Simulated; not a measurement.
# CrO2H, r2SCANh: a self-consistent calculation at fixed positions

Program: an electronic-structure code (development build), plane waves with its own PAW datasets. The cell is strained, with displaced atoms. It was generated, and needn't be a real material.

## Input

Lengths are in Å, energies in eV and positions fractional. Keys for the starting density, mixing and convergence are left out.

```yaml
crystal:
  lattice:
    - [2.986707, 0.081982, -0.007233]
    - [-1.422355, 2.564684, 0.043111]
    - [-0.05822, -1.668466, 4.538944]
  atoms:
    - { symbol: Cr, position: [0.981887, 0.996868, 0.987448], spin: 3.0 }
    - { symbol: O, position: [0.614852, 0.202946, 0.794808], spin: 0.0 }
    - { symbol: O, position: [0.414416, 0.783236, 0.234675], spin: 0.0 }
    - { symbol: H, position: [0.523474, 0.987439, 0.47179], spin: 0.0 }
kpoints:
  mp_grid: { grid: [3, 3, 2], shift: [0, 0, 0] }
magnetization:
  spin_polarized: true
scf:
  occupations: { method: fermi_dirac }
hamiltonian:
  pseudopotentials: { kind: paw }
  xc: r2scanh
basis:
  ecutwfc: 500
```

## Result

The hybrid ran on the mesh above. Its free energy and density were then corrected to a 7×7×4 mesh, by adding the change that an r2SCAN run showed between the two meshes.

- Free energy: -4537.1460 eV per cell, -1134.2865 eV per atom (its zero depends on the PAW datasets)
- Valence electrons: 27
- k-points at the start of the run: 10
- Spin: collinear
- Total spin moment of the cell: about 3.0 μB

Electrons near each atom are the smooth valence density's integral over a sphere (radii in Å: Cr 1.40, O 0.95, H 0.66). The spheres may overlap, only waves up to 11 Å⁻¹ are summed, and the values aren't ionic charges. The spin moments are the program's own, from other spheres that don't overlap.

| Atom | Electrons | Spin moment, μB |
|---|---|---|
| Cr 1 | 14.08 | 2.32 |
| O 2 | 5.85 | 0.02 |
| O 3 | 5.87 | 0.01 |
| H 4 | 0.81 | 0.01 |

Long-wave Fourier components of the smooth valence density, as the integral over the cell of the density times exp(-iG·r), in electrons:

| h k l | d, Å | Re | Im |
|---|---|---|---|
| 0 0 1 | 4.564 | 12.6 | 0.57 |
| 1 0 0 | 2.608 | 1.36 | 1.65 |
| 0 1 -1 | 2.542 | 0.67 | -1.45 |
| 1 -1 0 | 2.496 | 1.69 | 1.66 |
| 1 0 -1 | 2.464 | 11.8 | 0.18 |
| 0 1 0 | 2.457 | 10.4 | 0.26 |
| 1 -1 1 | 2.357 | 11.5 | 0.48 |
| 0 0 2 | 2.282 | 1.21 | 2.56 |
| 1 0 1 | 2.107 | 2.50 | 2.27 |
| 1 -1 -1 | 2.054 | 2.27 | 0.19 |
| 0 1 -2 | 2.042 | 3.42 | -1.88 |
| 0 1 1 | 1.915 | 11.8 | 0.25 |
| 1 0 -2 | 1.895 | 11.5 | 0.38 |
| 1 -1 2 | 1.840 | 10.4 | -0.18 |

This state isn't known to be the ground state. The atoms' spin moments are those before the correction to the finer mesh. A hybrid can settle in a wrong state on a partly filled d or f shell, so these values are doubtful.
